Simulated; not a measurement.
# NNiLi, a composed functional: a self-consistent calculation at fixed positions

Program: an electronic-structure code (development build), plane waves with its own PAW datasets. The cell is a known structure type with other elements put in, at an estimated volume. It was generated, and needn't be a real material.

## Input

Lengths are in Å, energies in eV and positions fractional. Keys for the starting density, mixing and convergence are left out.

```yaml
crystal:
  lattice:
    - [0.0, 2.381113, 2.381113]
    - [2.381113, 0.0, 2.381113]
    - [2.381113, 2.381113, 0.0]
  atoms:
    - { symbol: "N", position: [0.0, 0.0, 0.0] }
    - { symbol: Ni, position: [0.75, 0.75, 0.75], spin: 2.0 }
    - { symbol: Li, position: [0.25, 0.25, 0.25] }
kpoints:
  mp_grid: { grid: [7, 7, 7], shift: [0, 0, 0] }
magnetization:
  spin_polarized: true
scf:
  occupations: { method: fermi_dirac }
hamiltonian:
  pseudopotentials: { kind: paw }
  xc:
    exchange: hjs_pbesol
    correlation: pbesol
    exx: { coeff: 0.318, omega: 0.185 }
basis:
  ecutwfc: 420
```

## Result

- Free energy: -6399.9308 eV per cell, -2133.3103 eV per atom (its zero depends on the PAW datasets)
- Energy extrapolated to zero smearing: -6399.9296 eV per cell
- Valence electrons: 26
- k-points at the start of the run: 20
- Spin: collinear
- Total spin moment of the cell: about 2.0 μB

Electrons near each atom are the smooth valence density's integral over a sphere (radii in Å: N 1.02, Ni 1.38, Li 1.40). The spheres may overlap, only waves up to 11 Å⁻¹ are summed, and the values aren't ionic charges. The spin moments are the program's own, from other spheres that don't overlap.

| Atom | Electrons | Spin moment, μB |
|---|---|---|
| N 1 | 4.96 | 0.21 |
| Ni 2 | 17.77 | 1.67 |
| Li 3 | 4.02 | 0.01 |

Long-wave Fourier components of the smooth valence density, as the integral over the cell of the density times exp(-iG·r), in electrons:

| h k l | d, Å | Re | Im |
|---|---|---|---|
| 0 1 0 | 2.749 | 3.25 | 11.1 |
| 1 0 0 | 2.749 | 3.25 | 11.1 |
| 0 0 1 | 2.749 | 3.28 | 11.0 |
| 1 1 1 | 2.749 | 3.25 | -11.1 |
| 1 1 0 | 2.381 | -10.8 | -0.04 |
| 0 1 1 | 2.381 | -10.8 | 0.04 |
| 1 0 1 | 2.381 | -10.8 | 0.04 |
| 1 2 1 | 1.684 | 11.7 | 0.00 |
| 1 -1 0 | 1.684 | 11.7 | 0.00 |
| 2 1 1 | 1.684 | 11.7 | 0.00 |
| 0 1 -1 | 1.684 | 11.6 | 0.00 |
| 1 0 -1 | 1.684 | 11.6 | 0.00 |
| 1 1 2 | 1.684 | 11.6 | 0.00 |
| 0 2 1 | 1.436 | 0.82 | -6.29 |

This state isn't known to be the ground state.
